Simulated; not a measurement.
# TaSe2Pb, r2SCAN: a self-consistent calculation at fixed positions

Program: an electronic-structure code (development build), plane waves with its own PAW datasets. The cell matches entry 1537921 of the Crystallography Open Database, at 1.037 times its volume per atom.

## Input

Lengths are in Å, energies in eV and positions fractional. Keys for the starting density, mixing and convergence are left out.

```yaml
crystal:
  lattice:
    - [3.48166, 0.0, 0.0]
    - [-1.74083, 3.015209, 0.0]
    - [0.0, 0.0, 9.463233]
  atoms:
    - { symbol: Ta, position: [0.3333, 0.6667, 0.5] }
    - { symbol: Se, position: [0.0, 0.0, 0.31] }
    - { symbol: Se, position: [0.0, 0.0, 0.69] }
    - { symbol: Pb, position: [0.0, 0.0, 0.0] }
kpoints:
  mp_grid: { grid: [6, 6, 2], shift: [0.0, 0.0, 0.0] }
magnetization:
  spin_polarized: false
scf:
  occupations: { method: fermi_dirac }
  lower_state_search: "off"
hamiltonian:
  pseudopotentials: { kind: paw }
  xc: r2scan
basis:
  ecutwfc: 500
```

## Result

- Free energy: -32824.2258 eV per cell, -8206.0564 eV per atom (its zero depends on the PAW datasets)
- Energy extrapolated to zero smearing: -32824.1974 eV per cell
- Valence electrons: 59
- k-points at the start of the run: 26
- Spin: not polarised

Electrons near each atom are the smooth valence density's integral over a sphere (radii in Å: Ta 1.40, Se 1.40, Pb 1.40). The spheres may overlap, only waves up to 11 Å⁻¹ are summed, and the values aren't ionic charges.

| Atom | Electrons |
|---|---|
| Ta 1 | 10.98 |
| Se 2 | 15.13 |
| Se 3 | 15.13 |
| Pb 4 | 11.90 |

Long-wave Fourier components of the smooth valence density, as its integral over the cell times exp(-iG·r), in electrons:

| h k l | d, Å | Re | Im |
|---|---|---|---|
| 0 0 1 | 9.463 | -10.3 | 0.00 |
| 0 0 2 | 4.732 | 0.38 | 0.00 |
| 0 0 3 | 3.154 | 21.5 | 0.00 |
| 0 1 0 | 3.015 | 26.0 | 5.65 |
| 1 0 0 | 3.015 | 26.0 | -5.65 |
| 1 -1 0 | 3.015 | 26.0 | 5.64 |
| 0 1 1 | 2.873 | 2.39 | -5.30 |
| 0 1 -1 | 2.873 | 2.39 | -5.30 |
| 1 0 1 | 2.873 | 2.39 | 5.30 |
| 1 0 -1 | 2.873 | 2.39 | 5.30 |
| 1 -1 1 | 2.873 | 2.39 | -5.30 |
| 1 -1 -1 | 2.873 | 2.39 | -5.30 |
| 0 1 2 | 2.543 | -10.5 | 4.47 |
| 0 1 -2 | 2.543 | -10.5 | 4.47 |

This state isn't known to be the ground state.
